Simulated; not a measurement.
# HfNi, r2SCAN0: a self-consistent calculation at fixed positions

Program: an electronic-structure code (development build), plane waves with its own PAW datasets. The cell is a known structure type with other elements put in, then strained and with its atoms displaced. It was generated, and needn't be a real material.

## Input

Lengths are in Å, energies in eV and positions fractional. Keys for the starting density, mixing and convergence are left out.

```yaml
crystal:
  lattice:
    - [3.135965, -0.008708, -0.009198]
    - [-0.008708, 3.249429, 0.048692]
    - [-0.009198, 0.048692, 3.113767]
  atoms:
    - { symbol: Hf, position: [0.527445, 0.516327, 0.496477] }
    - { symbol: Ni, position: [0.998183, 0.994706, 0.044016] }
kpoints:
  mp_grid: { grid: [4, 4, 4], shift: [0, 0, 0] }
magnetization:
  spin_polarized: false
scf:
  occupations: { method: fermi_dirac }
hamiltonian:
  pseudopotentials: { kind: paw }
  xc: r2scan0
basis:
  ecutwfc: 500
```

## Result

The hybrid ran on the mesh above. Its free energy and density were then corrected to a 6×6×6 mesh, by adding the change that an r2SCAN run showed between the two meshes.

- Free energy: -21571.3397 eV per cell, -10785.6698 eV per atom (its zero depends on the PAW datasets)
- Valence electrons: 44
- k-points at the start of the run: 36
- Spin: not polarised

Electrons near each atom are the smooth valence density's integral over a sphere (radii in Å: Hf 1.40, Ni 1.38). The spheres may overlap, only waves up to 11 Å⁻¹ are summed, and the values aren't ionic charges.

| Atom | Electrons |
|---|---|
| Hf 1 | 23.98 |
| Ni 2 | 18.01 |

Long-wave Fourier components of the smooth valence density, as its integral over the cell times exp(-iG·r), in electrons:

| h k l | d, Å | Re | Im |
|---|---|---|---|
| 0 1 0 | 3.248 | -3.89 | 2.36 |
| 1 0 0 | 3.136 | -3.54 | 3.24 |
| 0 0 1 | 3.113 | -4.29 | -4.25 |
| 0 1 1 | 2.283 | 25.2 | -3.93 |
| 1 -1 0 | 2.262 | 25.3 | -1.22 |
| 1 1 0 | 2.250 | 24.7 | -3.20 |
| 1 0 -1 | 2.216 | 24.2 | 0.64 |
| 0 1 -1 | 2.214 | 24.2 | 1.80 |
| 1 0 1 | 2.203 | 24.2 | -4.99 |
| 1 -1 -1 | 1.853 | -1.62 | 3.47 |
| 1 1 1 | 1.839 | -1.22 | 0.53 |
| 1 1 -1 | 1.809 | -1.25 | 6.15 |
| 1 -1 1 | 1.808 | -1.63 | -2.28 |
| 0 2 0 | 1.624 | 17.4 | -1.26 |

This state isn't known to be the ground state.
